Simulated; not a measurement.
# Mn8Li4, PBE: a self-consistent calculation at fixed positions

Program: an electronic-structure code (development build), plane waves with its own PAW datasets. The cell is disordered. It was generated, and needn't be a real material.

## Input

Lengths are in Å, energies in eV and positions fractional. Keys for the starting density, mixing and convergence are left out.

```yaml
crystal:
  lattice:
    - [6.04308, -1.165342, -0.129605]
    - [0.066337, 5.129985, 0.573088]
    - [-0.465623, 0.213321, 4.849737]
  atoms:
    - { symbol: Mn, position: [0.357031, 0.824551, 0.973567] }
    - { symbol: Mn, position: [0.804884, 0.191913, 0.882769] }
    - { symbol: Mn, position: [0.644775, 0.632596, 0.262359] }
    - { symbol: Mn, position: [0.096157, 0.017177, 0.210139] }
    - { symbol: Mn, position: [0.449653, 0.253623, 0.643622] }
    - { symbol: Mn, position: [0.384786, 0.788938, 0.495822] }
    - { symbol: Mn, position: [0.999687, 0.612573, 0.515082] }
    - { symbol: Mn, position: [0.939919, 0.634756, 0.986953] }
    - { symbol: Li, position: [0.464285, 0.213017, 0.176482] }
    - { symbol: Li, position: [0.786771, 0.103261, 0.389505] }
    - { symbol: Li, position: [0.200343, 0.395758, 0.888576] }
    - { symbol: Li, position: [0.07709, 0.016664, 0.698229] }
kpoints:
  mp_grid: { grid: [3, 4, 4], shift: [0.0, 0.0, 0.5] }
magnetization:
  spin_polarized: false
scf:
  occupations: { method: fermi_dirac }
  lower_state_search: "off"
hamiltonian:
  pseudopotentials: { kind: paw }
  xc: pbe
basis:
  ecutwfc: 420
```

## Result

- Free energy: -31998.7365 eV per cell, -2666.5614 eV per atom (its zero depends on the PAW datasets)
- Energy extrapolated to zero smearing: -31998.4161 eV per cell
- Valence electrons: 132
- k-points at the start of the run: 24
- Spin: not polarised

Electrons near each atom are the smooth valence density's integral over a sphere (radii in Å: Mn 1.40, Li 1.40). The spheres may overlap, only waves up to 11 Å⁻¹ are summed, and the values aren't ionic charges.

| Atom | Electrons |
|---|---|
| Mn 1 | 14.74 |
| Mn 2 | 14.54 |
| Mn 3 | 14.64 |
| Mn 4 | 14.79 |
| Mn 5 | 14.48 |
| Mn 6 | 14.74 |
| Mn 7 | 14.73 |
| Mn 8 | 14.75 |
| Li 9 | 3.61 |
| Li 10 | 3.23 |
| Li 11 | 3.67 |
| Li 12 | 3.79 |

Long-wave Fourier components of the smooth valence density, as its integral over the cell times exp(-iG·r), in electrons:

| h k l | d, Å | Re | Im |
|---|---|---|---|
| 1 0 0 | 6.028 | 3.26 | -4.77 |
| 0 1 0 | 5.034 | 2.11 | 19.9 |
| 0 0 1 | 4.796 | 3.89 | -2.31 |
| 1 -1 0 | 4.215 | -15.9 | -19.5 |
| 1 0 -1 | 3.947 | 9.99 | 11.5 |
| 0 1 1 | 3.731 | 26.6 | -4.72 |
| 1 1 0 | 3.588 | 6.71 | -12.3 |
| 1 0 1 | 3.585 | 14.2 | 4.50 |
| 1 -1 -1 | 3.495 | -0.97 | 26.4 |
| 0 1 -1 | 3.261 | -11.4 | -0.49 |
| 2 0 0 | 3.014 | 18.0 | 19.6 |
| 1 1 1 | 2.925 | -14.9 | -9.82 |
| 1 -1 1 | 2.915 | -5.30 | -18.7 |
| 1 1 -1 | 2.824 | 27.2 | -6.02 |

This state isn't known to be the ground state.
